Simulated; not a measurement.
# S8Mg2Sc4, r2SCAN: a self-consistent calculation at fixed positions

Program: an electronic-structure code (development build), plane waves with its own PAW datasets. The cell is strained, with displaced atoms. It was generated, and needn't be a real material.

## Input

Lengths are in Å, energies in eV and positions fractional. Keys for the starting density, mixing and convergence are left out.

```yaml
crystal:
  lattice:
    - [-0.093067, 5.393607, 5.366545]
    - [5.298104, -0.051289, 5.324767]
    - [5.249115, 5.30284, -0.0023]
  atoms:
    - { symbol: S, position: [0.40281, 0.376066, 0.397858] }
    - { symbol: S, position: [0.402555, 0.88168, 0.85005] }
    - { symbol: S, position: [0.41136, 0.386642, 0.84305] }
    - { symbol: S, position: [0.878135, 0.388873, 0.863303] }
    - { symbol: S, position: [0.848397, 0.387574, 0.375639] }
    - { symbol: S, position: [0.843799, 0.899379, 0.854327] }
    - { symbol: S, position: [0.38233, 0.864137, 0.385252] }
    - { symbol: S, position: [0.864937, 0.87495, 0.41204] }
    - { symbol: Mg, position: [0.999349, 0.011555, 0.980504] }
    - { symbol: Mg, position: [0.23032, 0.247256, 0.276778] }
    - { symbol: Sc, position: [0.638173, 0.610655, 0.628085] }
    - { symbol: Sc, position: [0.109135, 0.638044, 0.6311] }
    - { symbol: Sc, position: [0.61628, 0.625372, 0.127466] }
    - { symbol: Sc, position: [0.62103, 0.127222, 0.624241] }
kpoints:
  mp_grid: { grid: [3, 3, 3], shift: [0.0, 0.5, 0.0] }
magnetization:
  spin_polarized: false
scf:
  occupations: { method: fermi_dirac }
  lower_state_search: "off"
hamiltonian:
  pseudopotentials: { kind: paw }
  xc: r2scan
basis:
  ecutwfc: 500
```

## Result

- Free energy: -19689.6635 eV per cell, -1406.4045 eV per atom (its zero depends on the PAW datasets)
- Energy extrapolated to zero smearing: -19689.6634 eV per cell
- Valence electrons: 112
- k-points at the start of the run: 14
- Spin: not polarised

Electrons near each atom are the smooth valence density's integral over a sphere (radii in Å: S 1.32, Mg 1.40, Sc 1.40). The spheres may overlap, only waves up to 11 Å⁻¹ are summed, and the values aren't ionic charges.

| Atom | Electrons |
|---|---|
| S 1 | 5.51 |
| S 2 | 5.46 |
| S 3 | 5.46 |
| S 4 | 5.49 |
| S 5 | 5.49 |
| S 6 | 5.50 |
| S 7 | 5.43 |
| S 8 | 5.48 |
| Mg 9 | 9.00 |
| Mg 10 | 8.94 |
| Sc 11 | 9.57 |
| Sc 12 | 9.44 |
| Sc 13 | 9.44 |
| Sc 14 | 9.76 |

Long-wave Fourier components of the smooth valence density, as the integral over the cell of the density times exp(-iG·r), in electrons:

| h k l | d, Å | Re | Im |
|---|---|---|---|
| 1 0 0 | 6.261 | -6.16 | 8.78 |
| 0 1 0 | 6.196 | -4.56 | 3.81 |
| 0 0 1 | 6.121 | -9.09 | 9.21 |
| 1 1 1 | 6.117 | -6.34 | -6.27 |
| 1 0 1 | 5.372 | -1.60 | 1.01 |
| 1 1 0 | 5.347 | 1.13 | -1.89 |
| 0 1 1 | 5.319 | 0.03 | 1.81 |
| 1 -1 0 | 3.831 | 15.1 | -1.05 |
| 2 1 1 | 3.803 | 16.0 | 0.53 |
| 1 0 -1 | 3.786 | 15.8 | 0.32 |
| 0 1 -1 | 3.776 | 15.0 | -0.85 |
| 1 2 1 | 3.756 | 15.3 | -1.45 |
| 1 1 2 | 3.731 | 15.8 | 1.73 |
| 2 0 1 | 3.268 | 15.2 | 16.2 |

This state isn't known to be the ground state.
